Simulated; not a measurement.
# BiBa2Sb2, PBE: a self-consistent calculation at fixed positions

Program: an electronic-structure code (development build), plane waves with its own PAW datasets. The cell is strained, with displaced atoms. It was generated, and needn't be a real material.

## Input

Lengths are in Å, energies in eV and positions fractional. Keys for the starting density, mixing and convergence are left out.

```yaml
crystal:
  lattice:
    - [-2.414678, 3.910108, 5.065288]
    - [4.903477, 0.014423, 0.024758]
    - [2.437765, 3.951897, -5.08654]
  atoms:
    - { symbol: Bi, position: [0.039351, 0.99026, 0.026663] }
    - { symbol: Ba, position: [0.74353, 0.240789, 0.351603] }
    - { symbol: Ba, position: [0.278839, 0.753803, 0.795419] }
    - { symbol: Sb, position: [0.71551, 0.517097, 0.733325] }
    - { symbol: Sb, position: [0.310616, 0.456242, 0.297214] }
kpoints:
  mp_grid: { grid: [3, 4, 3], shift: [0.0, 0.0, 0.0] }
magnetization:
  spin_polarized: false
scf:
  occupations: { method: fermi_dirac }
  lower_state_search: "off"
hamiltonian:
  pseudopotentials: { kind: paw }
  xc: pbe
basis:
  ecutwfc: 420
```

## Result

- Free energy: -37268.2367 eV per cell, -7453.6473 eV per atom (its zero depends on the PAW datasets)
- Energy extrapolated to zero smearing: -37268.2073 eV per cell
- Valence electrons: 65
- k-points at the start of the run: 19
- Spin: not polarised

Electrons near each atom are the smooth valence density's integral over a sphere (radii in Å: Bi 1.40, Ba 1.40, Sb 1.40). The spheres may overlap, only waves up to 11 Å⁻¹ are summed, and the values aren't ionic charges.

| Atom | Electrons |
|---|---|
| Bi 1 | 12.81 |
| Ba 2 | 7.35 |
| Ba 3 | 7.39 |
| Sb 4 | 13.06 |
| Sb 5 | 13.09 |

Long-wave Fourier components of the smooth valence density, as its integral over the cell times exp(-iG·r), in electrons:

| h k l | d, Å | Re | Im |
|---|---|---|---|
| 0 0 1 | 6.238 | 5.02 | -0.41 |
| 1 0 0 | 6.205 | 2.98 | -2.34 |
| 1 0 -1 | 5.088 | 24.5 | -5.36 |
| 0 1 0 | 4.435 | -11.2 | -1.20 |
| 1 -1 -1 | 4.400 | -8.64 | 1.07 |
| 0 1 1 | 4.171 | 1.02 | 3.53 |
| 1 -1 0 | 4.149 | 9.69 | -3.99 |
| 1 0 1 | 3.931 | -0.77 | -5.88 |
| 1 1 0 | 3.235 | 18.1 | -1.95 |
| 0 1 -1 | 3.234 | 22.0 | 6.69 |
| 1 -1 -2 | 3.217 | 11.5 | 5.36 |
| 2 -1 -1 | 3.198 | 24.7 | -2.60 |
| 1 0 -2 | 3.121 | 8.35 | 2.94 |
| 0 0 2 | 3.119 | -13.0 | 5.99 |

This state isn't known to be the ground state.
